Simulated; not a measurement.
# Ba2CaTeO6, PBE: a self-consistent calculation at fixed positions

Program: an electronic-structure code (development build), plane waves with its own PAW datasets. The cell is a known structure type with other elements put in, at an estimated volume. It was generated, and needn't be a real material.

## Input

Lengths are in Å, energies in eV and positions fractional. Keys for the starting density, mixing and convergence are left out.

```yaml
crystal:
  lattice:
    - [0.0, 6.077861, 0.0]
    - [6.077861, 0.0, 0.0]
    - [3.03893, 3.03893, -4.300127]
  atoms:
    - { symbol: Ba, position: [0.75, 0.25, 0.5] }
    - { symbol: Ba, position: [0.25, 0.75, 0.5] }
    - { symbol: Ca, position: [0.0, 0.0, 0.0] }
    - { symbol: Te, position: [0.5, 0.5, 0.0] }
    - { symbol: O, position: [0.2733, 0.2733, 0.4534] }
    - { symbol: O, position: [0.7267, 0.7267, 0.5466] }
    - { symbol: O, position: [0.2793, 0.26188, 0.0] }
    - { symbol: O, position: [0.26188, 0.7207, 0.0] }
    - { symbol: O, position: [0.7207, 0.73812, 0.0] }
    - { symbol: O, position: [0.73812, 0.2793, 0.0] }
kpoints:
  mp_grid: { grid: [4, 4, 4], shift: [0.0, 0.0, 0.0] }
magnetization:
  spin_polarized: false
scf:
  occupations: { method: fermi_dirac }
  lower_state_search: "off"
hamiltonian:
  pseudopotentials: { kind: paw }
  xc: pbe
basis:
  ecutwfc: 420
```

## Result

- Free energy: -24109.2139 eV per cell, -2410.9214 eV per atom (its zero depends on the PAW datasets)
- Energy extrapolated to zero smearing: -24109.2139 eV per cell
- Valence electrons: 82
- k-points at the start of the run: 14
- Spin: not polarised

Electrons near each atom are the smooth valence density's integral over a sphere (radii in Å: Ba 1.40, Ca 1.40, Te 1.40, O 0.95). The spheres may overlap, only waves up to 11 Å⁻¹ are summed, and the values aren't ionic charges.

| Atom | Electrons |
|---|---|
| Ba 1 | 7.32 |
| Ba 2 | 7.32 |
| Ca 3 | 8.63 |
| Te 4 | 15.05 |
| O 5 | 5.70 |
| O 6 | 5.70 |
| O 7 | 5.69 |
| O 8 | 5.69 |
| O 9 | 5.69 |
| O 10 | 5.69 |

Long-wave Fourier components of the smooth valence density, as its integral over the cell times exp(-iG·r), in electrons:

| h k l | d, Å | Re | Im |
|---|---|---|---|
| 0 1 0 | 4.963 | -9.21 | 0.00 |
| 1 0 0 | 4.963 | -9.21 | 0.00 |
| 0 1 1 | 4.963 | -9.21 | 0.00 |
| 1 0 1 | 4.963 | -9.21 | 0.00 |
| 0 0 1 | 4.300 | 18.7 | 0.00 |
| 1 1 1 | 4.298 | 18.5 | 0.00 |
| 1 -1 0 | 4.298 | 18.5 | 0.00 |
| 1 1 0 | 3.040 | 13.4 | 0.00 |
| 1 1 2 | 3.040 | 13.4 | 0.00 |
| 1 -1 1 | 3.040 | 13.4 | 0.00 |
| 1 -1 -1 | 3.040 | 13.4 | 0.00 |
| 0 2 1 | 3.039 | 13.4 | 0.00 |
| 2 0 1 | 3.039 | 13.4 | 0.00 |
| 0 1 2 | 2.593 | -1.69 | 0.00 |

This state isn't known to be the ground state.
